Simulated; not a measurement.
# Ir2Cr6, PBE: a self-consistent calculation at fixed positions

Program: an electronic-structure code (development build), plane waves with its own PAW datasets. The cell is strained, with displaced atoms. It was generated, and needn't be a real material.

## Input

Lengths are in Å, energies in eV and positions fractional. Keys for the starting density, mixing and convergence are left out.

```yaml
crystal:
  lattice:
    - [4.702629, -0.0556, -0.091779]
    - [-0.0556, 4.813895, 0.032684]
    - [-0.091779, 0.032684, 4.431749]
  atoms:
    - { symbol: Ir, position: [0.986853, 0.039243, 0.012579] }
    - { symbol: Ir, position: [0.502256, 0.51143, 0.501884] }
    - { symbol: Cr, position: [0.249688, 0.995298, 0.492164] }
    - { symbol: Cr, position: [0.518491, 0.743645, 0.008768] }
    - { symbol: Cr, position: [0.74898, 0.042099, 0.505536] }
    - { symbol: Cr, position: [0.504239, 0.262153, 0.975088] }
    - { symbol: Cr, position: [0.984438, 0.493485, 0.750975] }
    - { symbol: Cr, position: [0.992888, 0.517753, 0.244521] }
kpoints:
  mp_grid: { grid: [4, 4, 4], shift: [0.0, 0.5, 0.5] }
magnetization:
  spin_polarized: false
scf:
  occupations: { method: fermi_dirac }
  lower_state_search: "off"
hamiltonian:
  pseudopotentials: { kind: paw }
  xc: pbe
basis:
  ecutwfc: 420
```

## Result

- Free energy: -44136.7885 eV per cell, -5517.0986 eV per atom (its zero depends on the PAW datasets)
- Energy extrapolated to zero smearing: -44136.6093 eV per cell
- Valence electrons: 118
- k-points at the start of the run: 32
- Spin: not polarised

Electrons near each atom are the smooth valence density's integral over a sphere (radii in Å: Ir 1.40, Cr 1.40). The spheres may overlap, only waves up to 11 Å⁻¹ are summed, and the values aren't ionic charges.

| Atom | Electrons |
|---|---|
| Ir 1 | 16.41 |
| Ir 2 | 16.42 |
| Cr 3 | 13.86 |
| Cr 4 | 13.89 |
| Cr 5 | 13.99 |
| Cr 6 | 14.01 |
| Cr 7 | 14.09 |
| Cr 8 | 14.03 |

Long-wave Fourier components of the smooth valence density, as its integral over the cell times exp(-iG·r), in electrons:

| h k l | d, Å | Re | Im |
|---|---|---|---|
| 0 1 0 | 4.813 | -2.08 | -4.25 |
| 1 0 0 | 4.699 | -0.09 | 4.66 |
| 0 0 1 | 4.429 | 0.30 | 0.12 |
| 1 -1 0 | 3.401 | 0.46 | 1.59 |
| 1 1 0 | 3.324 | 4.80 | -3.80 |
| 1 0 -1 | 3.289 | 3.51 | 4.21 |
| 0 1 1 | 3.281 | 3.54 | -2.20 |
| 0 1 -1 | 3.237 | -3.51 | 0.35 |
| 1 0 1 | 3.160 | 0.71 | 0.14 |
| 1 -1 -1 | 2.749 | 3.10 | 3.42 |
| 1 1 -1 | 2.683 | -1.86 | -0.22 |
| 1 -1 1 | 2.649 | 3.94 | 1.83 |
| 1 1 1 | 2.635 | -3.53 | -0.76 |
| 0 2 0 | 2.406 | 29.0 | -8.78 |

This state isn't known to be the ground state.
